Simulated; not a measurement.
# Ge4Al4Nd2, PBE: a self-consistent calculation at fixed positions

Program: an electronic-structure code (development build), plane waves with its own PAW datasets. The cell matches entry 1537017 of the Crystallography Open Database, at 0.971 times its volume per atom.

## Input

Lengths are in Å, energies in eV and positions fractional. Keys for the starting density, mixing and convergence are left out.

```yaml
crystal:
  lattice:
    - [4.22687555, 0.0, 0.0]
    - [-4.22687555, 7.32115836, 0.0]
    - [0.0, 0.0, 6.76458509]
  atoms:
    - { symbol: Ge, position: [0.3333, 0.33335, 0.26545] }
    - { symbol: Ge, position: [0.3333, 0.83335, 0.26545] }
    - { symbol: Ge, position: [0.6667, 0.16665, 0.73455] }
    - { symbol: Ge, position: [0.6667, 0.66665, 0.73455] }
    - { symbol: Al, position: [0.3333, 0.33335, 0.6423] }
    - { symbol: Al, position: [0.3333, 0.83335, 0.6423] }
    - { symbol: Al, position: [0.6667, 0.16665, 0.3577] }
    - { symbol: Al, position: [0.6667, 0.66665, 0.3577] }
    - { symbol: Nd, position: [0.0, 0.0, 0.0], spin: 3.0 }
    - { symbol: Nd, position: [0.0, 0.5, 0.0], spin: 3.0 }
kpoints:
  mp_grid: { grid: [5, 3, 3], shift: [0.0, 0.0, 0.0] }
magnetization:
  spin_polarized: true
scf:
  occupations: { method: cold, width: 0.0923 }
hamiltonian:
  pseudopotentials: { kind: paw }
  xc: pbe
basis:
  ecutwfc: 420
```

## Result

- Free energy: -33996.2745 eV per cell, -3399.6275 eV per atom (its zero depends on the PAW datasets)
- Energy extrapolated to zero smearing: -33996.2704 eV per cell
- Valence electrons: 96
- k-points at the start of the run: 23
- Spin: collinear
- Total spin moment of the cell: about 7.0 μB

Electrons near each atom are the smooth valence density's integral over a sphere (radii in Å: Ge 1.40, Al 1.40, Nd 1.40). The spheres may overlap, only waves up to 11 Å⁻¹ are summed, and the values aren't ionic charges. The spin moments are the program's own, from other spheres that don't overlap.

| Atom | Electrons | Spin moment, μB |
|---|---|---|
| Ge 1 | 13.27 | -0.01 |
| Ge 2 | 13.27 | -0.01 |
| Ge 3 | 13.27 | -0.01 |
| Ge 4 | 13.27 | -0.01 |
| Al 5 | 2.23 | 0.00 |
| Al 6 | 2.23 | 0.00 |
| Al 7 | 2.23 | 0.00 |
| Al 8 | 2.23 | 0.00 |
| Nd 9 | 11.61 | 3.30 |
| Nd 10 | 11.61 | 3.30 |

Long-wave Fourier components of the smooth valence density, as its integral over the cell times exp(-iG·r), in electrons:

| h k l | d, Å | Re | Im |
|---|---|---|---|
| 0 0 1 | 6.765 | 13.1 | 0.00 |
| 1 0 0 | 3.661 | -7.17 | 0.00 |
| 1 -2 0 | 3.661 | -7.19 | 0.00 |
| 0 2 0 | 3.661 | -7.19 | 0.00 |
| 0 0 2 | 3.382 | -26.3 | 0.00 |
| 1 0 1 | 3.219 | -16.1 | 0.00 |
| 1 0 -1 | 3.219 | 50.2 | 0.00 |
| 1 -2 1 | 3.219 | 50.2 | 0.00 |
| 1 -2 -1 | 3.219 | -16.1 | 0.00 |
| 0 2 1 | 3.219 | 50.2 | 0.00 |
| 0 2 -1 | 3.219 | -16.1 | 0.00 |
| 1 0 2 | 2.484 | 32.4 | 0.00 |
| 1 0 -2 | 2.484 | 21.6 | 0.00 |
| 1 -2 2 | 2.484 | 21.6 | 0.00 |

This state isn't known to be the ground state. An open f shell has many self-consistent states, and a run often ends in a higher one.
